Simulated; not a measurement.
# Ti2O4Te, PBE with spin-orbit coupling: a self-consistent calculation at fixed positions

Program: an electronic-structure code (development build), plane waves with its own PAW datasets. The cell is a crystal's, with a point defect. It was generated, and needn't be a real material.

## Input

Lengths are in Å, energies in eV and positions fractional. Keys for the starting density, mixing and convergence are left out.

```yaml
crystal:
  lattice:
    - [-0.004309, 4.436541, 0.038867]
    - [4.398465, -0.004309, 0.042912]
    - [2.143137, 2.16726, -5.553841]
  atoms:
    - { symbol: Ti, position: [0.991459, 0.988662, 0.000125], spin: 1, spin_axis: [0.33829, 0.3421, -0.87666] }
    - { symbol: Ti, position: [0.750535, 0.26143, 0.501613], spin: -1, spin_axis: [0.33829, 0.3421, -0.87666] }
    - { symbol: O, position: [0.209778, 0.208633, 0.576666] }
    - { symbol: O, position: [0.957674, 0.454909, 0.086406] }
    - { symbol: O, position: [0.552284, 0.049213, 0.921983] }
    - { symbol: O, position: [0.789894, 0.802701, 0.415556] }
    - { symbol: Te, position: [0.327898, 0.779905, 0.371278] }
kpoints:
  mp_grid: { grid: [4, 5, 3], shift: [0.5, 0.0, 0.5] }
magnetization:
  noncollinear: true
  spin_orbit: true
scf:
  occupations: { method: cold, width: 0.0541 }
hamiltonian:
  pseudopotentials: { kind: paw_fr }
  xc: pbe
basis:
  ecutwfc: 420
```

## Result

- Free energy: -14251.5416 eV per cell, -2035.9345 eV per atom (its zero depends on the PAW datasets)
- Energy extrapolated to zero smearing: -14251.5416 eV per cell
- Valence electrons: 64
- k-points at the start of the run: 60
- Spin: spinor wavefunctions
- Total spin moment of the cell: about (-0.1, 0.0, 0.0) μB

Electrons near each atom are the smooth valence density's integral over a sphere (radii in Å: Ti 1.40, O 0.95, Te 1.40). The spheres may overlap, only waves up to 11 Å⁻¹ are summed, and the values aren't ionic charges. The spin moments are the program's own, under a smooth weight round each atom that overlaps its neighbours', so an atom can show some of a neighbour's spin and they needn't add up to the total.

| Atom | Electrons | Spin moment (x, y, z), μB |
|---|---|---|
| Ti 1 | 10.57 | 0.02, 0.56, -0.04 |
| Ti 2 | 10.61 | -0.07, -0.63, 0.02 |
| O 3 | 5.55 | -0.01, -0.03, 0.00 |
| O 4 | 5.51 | 0.00, 0.01, 0.00 |
| O 5 | 5.52 | 0.00, 0.04, 0.00 |
| O 6 | 5.64 | 0.00, -0.01, 0.00 |
| Te 7 | 14.01 | 0.00, 0.01, 0.00 |

Long-wave Fourier components of the smooth valence density, as its integral over the cell times exp(-iG·r), in electrons:

| h k l | d, Å | Re | Im |
|---|---|---|---|
| 0 0 1 | 5.593 | -9.01 | -9.99 |
| 1 0 0 | 4.149 | 5.91 | 2.01 |
| 0 1 0 | 4.120 | 13.1 | 0.10 |
| 1 0 1 | 4.099 | 7.33 | 0.58 |
| 0 1 1 | 4.066 | 18.2 | 2.24 |
| 1 -1 0 | 3.127 | -9.23 | 2.73 |
| 1 1 1 | 3.120 | -9.59 | 0.84 |
| 1 0 -1 | 2.879 | 9.63 | 2.36 |
| 0 1 -1 | 2.872 | -6.34 | -3.36 |
| 1 0 2 | 2.830 | 8.54 | -2.65 |
| 0 1 2 | 2.817 | -7.71 | 0.46 |
| 0 0 2 | 2.797 | 22.0 | 8.51 |
| 1 1 0 | 2.755 | 6.02 | -4.53 |
| 1 -1 1 | 2.731 | 6.49 | 4.34 |

This state isn't known to be the ground state.
